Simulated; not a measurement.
# Ag4Y4, a composed functional: a self-consistent calculation at fixed positions

Program: an electronic-structure code (development build), plane waves with its own PAW datasets. The cell is a slab in vacuum. It was generated, and needn't be a real material.

## Input

Lengths are in Å, energies in eV and positions fractional. Keys for the starting density, mixing and convergence are left out.

```yaml
crystal:
  lattice:
    - [5.277901, 0.0, 0.0]
    - [0.026654, 3.686878, 0.0]
    - [0.0, 0.0, 25.01853996]
  atoms:
    - { symbol: Ag, position: [0.750018, 0.98455, 0.34700557] }
    - { symbol: Ag, position: [0.205926, 0.994256, 0.43859433] }
    - { symbol: Ag, position: [0.774206, 0.019948, 0.5469893] }
    - { symbol: Ag, position: [0.274085, 0.053647, 0.65960721] }
    - { symbol: "Y", position: [0.138523, 0.466355, 0.33974804] }
    - { symbol: "Y", position: [0.799412, 0.432143, 0.44961179] }
    - { symbol: "Y", position: [0.318714, 0.441356, 0.5280268] }
    - { symbol: "Y", position: [0.748785, 0.472268, 0.66025196] }
kpoints:
  mp_grid: { grid: [4, 5, 1], shift: [0.5, 0.0, 0.0] }
magnetization:
  spin_polarized: false
scf:
  occupations: { method: fermi_dirac }
  lower_state_search: "off"
hamiltonian:
  pseudopotentials: { kind: paw }
  xc: { exchange: rpbe, correlation: pbe }
efield:
  axis: 3
  dipole_correction: true
basis:
  ecutwfc: 420
```

## Result

- Free energy: -45814.6823 eV per cell, -5726.8353 eV per atom (its zero depends on the PAW datasets)
- Energy extrapolated to zero smearing: -45814.5375 eV per cell
- Valence electrons: 120
- k-points at the start of the run: 10
- Spin: not polarised

Electrons near each atom are the smooth valence density's integral over a sphere (radii in Å: Ag 1.40, Y 1.40). The spheres may overlap, only waves up to 11 Å⁻¹ are summed, and the values aren't ionic charges.

| Atom | Electrons |
|---|---|
| Ag 1 | 18.10 |
| Ag 2 | 18.22 |
| Ag 3 | 18.08 |
| Ag 4 | 17.97 |
| Y 5 | 8.86 |
| Y 6 | 8.95 |
| Y 7 | 8.83 |
| Y 8 | 8.70 |

Long-wave Fourier components of the smooth valence density, as the integral over the cell of the density times exp(-iG·r), in electrons:

| h k l | d, Å | Re | Im |
|---|---|---|---|
| 0 0 1 | 25.018 | -89.1 | -2.65 |
| 0 0 2 | 12.509 | 23.8 | 5.78 |
| 0 0 3 | 8.339 | 21.8 | -7.77 |
| 0 0 4 | 6.255 | -19.1 | 6.05 |
| 1 0 0 | 5.278 | 8.81 | 2.95 |
| 1 0 1 | 5.164 | 1.34 | -11.6 |
| 1 0 -1 | 5.164 | -15.4 | 6.20 |
| 0 0 5 | 5.004 | -12.1 | -0.23 |
| 1 0 2 | 4.863 | -1.32 | 13.1 |
| 1 0 -2 | 4.863 | 7.31 | -9.32 |
| 1 0 3 | 4.460 | -11.9 | -7.06 |
| 1 0 -3 | 4.460 | 13.0 | 6.00 |
| 0 0 6 | 4.170 | 29.7 | -6.65 |
| 1 0 4 | 4.034 | 27.6 | 0.24 |

This state isn't known to be the ground state.
